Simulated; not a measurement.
# Cs2Al2Si2O8, r2SCAN: a self-consistent calculation at fixed positions

Program: an electronic-structure code (development build), plane waves with its own PAW datasets. The cell is a slab in vacuum. It was generated, and needn't be a real material.

## Input

Lengths are in Å, energies in eV and positions fractional. Keys for the starting density, mixing and convergence are left out.

```yaml
crystal:
  lattice:
    - [5.182189, 0.0, 0.0]
    - [-2.588059, -4.479367, 0.0]
    - [0.0, 0.0, 16.451943]
  atoms:
    - { symbol: Cs, position: [0.017416, 0.009335, 0.3218] }
    - { symbol: Cs, position: [0.994035, 0.987633, 0.056765] }
    - { symbol: Al, position: [0.680858, 0.33335, 0.214732] }
    - { symbol: Al, position: [0.330667, 0.682579, 0.47839] }
    - { symbol: Si, position: [0.664638, 0.335913, 0.418019] }
    - { symbol: Si, position: [0.368071, 0.692155, 0.152187] }
    - { symbol: O, position: [0.378324, 0.012516, 0.453961] }
    - { symbol: O, position: [0.034258, 0.649259, 0.185323] }
    - { symbol: O, position: [0.612194, 0.634406, 0.45448] }
    - { symbol: O, position: [0.607362, 0.004774, 0.19168] }
    - { symbol: O, position: [0.981236, 0.404036, 0.448933] }
    - { symbol: O, position: [0.384006, 0.412894, 0.186186] }
    - { symbol: O, position: [0.668272, 0.341303, 0.32247] }
    - { symbol: O, position: [0.348216, 0.689796, 0.059323] }
kpoints:
  mp_grid: { grid: [4, 4, 1], shift: [0.5, 0.0, 0.0] }
magnetization:
  spin_polarized: false
scf:
  occupations: { method: fermi_dirac }
  lower_state_search: "off"
hamiltonian:
  pseudopotentials: { kind: paw }
  xc: r2scan
basis:
  ecutwfc: 500
```

## Result

- Free energy: -18295.3522 eV per cell, -1306.8109 eV per atom (its zero depends on the PAW datasets)
- Energy extrapolated to zero smearing: -18295.3399 eV per cell
- Valence electrons: 80
- k-points at the start of the run: 8
- Spin: not polarised

Electrons near each atom are the smooth valence density's integral over a sphere (radii in Å: Cs 1.40, Al 1.40, Si 1.40, O 0.95). The spheres may overlap, only waves up to 11 Å⁻¹ are summed, and the values aren't ionic charges.

| Atom | Electrons |
|---|---|
| Cs 1 | 6.77 |
| Cs 2 | 6.73 |
| Al 3 | 4.64 |
| Al 4 | 4.49 |
| Si 5 | 6.83 |
| Si 6 | 7.73 |
| O 7 | 5.93 |
| O 8 | 5.87 |
| O 9 | 5.86 |
| O 10 | 6.04 |
| O 11 | 5.97 |
| O 12 | 5.94 |
| O 13 | 5.98 |
| O 14 | 5.87 |

Long-wave Fourier components of the smooth valence density, as the integral over the cell of the density times exp(-iG·r), in electrons:

| h k l | d, Å | Re | Im |
|---|---|---|---|
| 0 0 1 | 16.452 | -6.08 | -48.3 |
| 0 0 2 | 8.226 | 4.58 | -1.57 |
| 0 0 3 | 5.484 | -14.0 | -17.5 |
| 1 0 0 | 4.487 | -4.24 | -0.83 |
| 1 -1 0 | 4.484 | -4.12 | -0.78 |
| 0 1 0 | 4.479 | -2.20 | 2.82 |
| 1 0 1 | 4.329 | 4.29 | -5.51 |
| 1 0 -1 | 4.329 | 1.28 | -10.5 |
| 1 -1 1 | 4.327 | 0.69 | 11.3 |
| 1 -1 -1 | 4.327 | 5.87 | 5.97 |
| 0 1 1 | 4.322 | 2.82 | 10.2 |
| 0 1 -1 | 4.322 | 5.11 | 6.94 |
| 0 0 4 | 4.113 | 4.23 | 14.7 |
| 1 0 2 | 3.939 | -9.29 | -3.16 |

This state isn't known to be the ground state.
